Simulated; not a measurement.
# Tl3AsS3, r2SCAN: a self-consistent calculation at fixed positions

Program: an electronic-structure code (development build), plane waves with its own PAW datasets. The cell is strained, with displaced atoms. It was generated, and needn't be a real material.

## Input

Lengths are in Å, energies in eV and positions fractional. Keys for the starting density, mixing and convergence are left out.

```yaml
crystal:
  lattice:
    - [5.948795, 0.003793, 0.002835]
    - [-1.623082, 5.722925, -0.002685]
    - [-1.625577, -2.157183, 5.301053]
  atoms:
    - { symbol: Tl, position: [0.988901, 0.999689, 0.603468] }
    - { symbol: Tl, position: [0.60621, 0.006671, 0.954154] }
    - { symbol: Tl, position: [0.992614, 0.599301, 0.982576] }
    - { symbol: As, position: [0.457292, 0.439991, 0.450836] }
    - { symbol: S, position: [0.447141, 0.421608, 0.00601] }
    - { symbol: S, position: [0.011251, 0.436083, 0.398444] }
    - { symbol: S, position: [0.479559, 0.078706, 0.442464] }
kpoints:
  mp_grid: { grid: [4, 4, 4], shift: [0.5, 0.0, 0.0] }
magnetization:
  spin_polarized: false
scf:
  occupations: { method: fermi_dirac }
  lower_state_search: "off"
hamiltonian:
  pseudopotentials: { kind: paw }
  xc: r2scan
basis:
  ecutwfc: 500
```

## Result

- Free energy: -41959.5675 eV per cell, -5994.2239 eV per atom (its zero depends on the PAW datasets)
- Energy extrapolated to zero smearing: -41959.5667 eV per cell
- Valence electrons: 72
- k-points at the start of the run: 32
- Spin: not polarised

Electrons near each atom are the smooth valence density's integral over a sphere (radii in Å: Tl 1.40, As 1.40, S 1.32). The spheres may overlap, only waves up to 11 Å⁻¹ are summed, and the values aren't ionic charges.

| Atom | Electrons |
|---|---|
| Tl 1 | 11.18 |
| Tl 2 | 11.21 |
| Tl 3 | 11.18 |
| As 4 | 13.88 |
| S 5 | 5.19 |
| S 6 | 5.18 |
| S 7 | 5.34 |

Long-wave Fourier components of the smooth valence density, as its integral over the cell times exp(-iG·r), in electrons:

| h k l | d, Å | Re | Im |
|---|---|---|---|
| 1 0 0 | 5.304 | -4.28 | 1.74 |
| 0 1 0 | 5.301 | -4.05 | -5.28 |
| 0 0 1 | 5.301 | -3.72 | 1.81 |
| 0 1 -1 | 4.749 | 4.24 | -1.65 |
| 1 0 -1 | 4.746 | 5.92 | 0.69 |
| 1 -1 0 | 4.745 | 3.36 | -2.25 |
| 1 1 -1 | 3.539 | -19.1 | 2.35 |
| 1 -1 1 | 3.537 | -22.3 | 1.99 |
| 1 -1 -1 | 3.533 | -19.7 | -1.34 |
| 1 1 0 | 3.197 | 0.24 | 17.8 |
| 1 0 1 | 3.197 | 0.15 | 12.5 |
| 0 1 1 | 3.195 | -1.28 | 18.0 |
| 0 2 -1 | 2.837 | -7.97 | -12.8 |
| 0 1 -2 | 2.837 | -9.30 | 7.91 |

This state isn't known to be the ground state.
